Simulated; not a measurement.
# Bi2CO5, r2SCAN: a self-consistent calculation at fixed positions

Program: an electronic-structure code (development build), plane waves with its own PAW datasets. The cell is strained, with displaced atoms. It was generated, and needn't be a real material.

## Input

Lengths are in Å, energies in eV and positions fractional. Keys for the starting density, mixing and convergence are left out.

```yaml
crystal:
  lattice:
    - [0.02565, 3.886102, 0.012424]
    - [3.938839, 0.02567, -0.023924]
    - [2.024568, 1.933889, -7.112848]
  atoms:
    - { symbol: Bi, position: [0.991301, 0.002508, 0.001155] }
    - { symbol: Bi, position: [0.694986, 0.695577, 0.628894] }
    - { symbol: C, position: [0.359979, 0.325405, 0.325493] }
    - { symbol: O, position: [0.611913, 0.11421, 0.792021] }
    - { symbol: O, position: [0.109366, 0.566757, 0.806657] }
    - { symbol: O, position: [0.605085, 0.307065, 0.399225] }
    - { symbol: O, position: [0.000945, 0.278255, 0.412514] }
    - { symbol: O, position: [0.448582, 0.446287, 0.128148] }
kpoints:
  mp_grid: { grid: [5, 5, 3], shift: [0.0, 0.0, 0.5] }
magnetization:
  spin_polarized: false
scf:
  occupations: { method: fermi_dirac, width: 0.0208 }
  lower_state_search: "off"
hamiltonian:
  pseudopotentials: { kind: paw }
  xc: r2scan
basis:
  ecutwfc: 500
```

## Result

- Free energy: -27908.8741 eV per cell, -3488.6093 eV per atom (its zero depends on the PAW datasets)
- Energy extrapolated to zero smearing: -27908.8715 eV per cell
- Valence electrons: 64
- k-points at the start of the run: 38
- Spin: not polarised

Electrons near each atom are the smooth valence density's integral over a sphere (radii in Å: Bi 1.40, C 1.06, O 0.95). The spheres may overlap, only waves up to 11 Å⁻¹ are summed, and the values aren't ionic charges.

| Atom | Electrons |
|---|---|
| Bi 1 | 12.47 |
| Bi 2 | 12.62 |
| C 3 | 5.59 |
| O 4 | 5.66 |
| O 5 | 5.65 |
| O 6 | 6.17 |
| O 7 | 5.94 |
| O 8 | 5.78 |

Long-wave Fourier components of the smooth valence density, as the integral over the cell of the density times exp(-iG·r), in electrons:

| h k l | d, Å | Re | Im |
|---|---|---|---|
| 0 0 1 | 7.107 | 0.43 | 6.67 |
| 0 1 1 | 3.807 | -3.24 | 4.28 |
| 0 1 0 | 3.784 | -3.01 | -5.94 |
| 1 0 0 | 3.754 | 1.03 | 9.03 |
| 1 0 1 | 3.742 | 0.69 | -6.48 |
| 0 0 2 | 3.553 | 2.81 | 2.41 |
| 0 1 2 | 3.047 | 23.8 | 1.44 |
| 1 0 -1 | 3.014 | 13.0 | -9.26 |
| 0 1 -1 | 3.011 | 20.1 | -1.12 |
| 1 0 2 | 2.995 | 15.2 | 8.31 |
| 1 1 1 | 2.784 | 8.93 | -1.33 |
| 1 -1 0 | 2.748 | 10.1 | 1.24 |
| 1 1 2 | 2.596 | 3.72 | -5.52 |
| 1 1 0 | 2.589 | 4.15 | 5.94 |

This state isn't known to be the ground state.
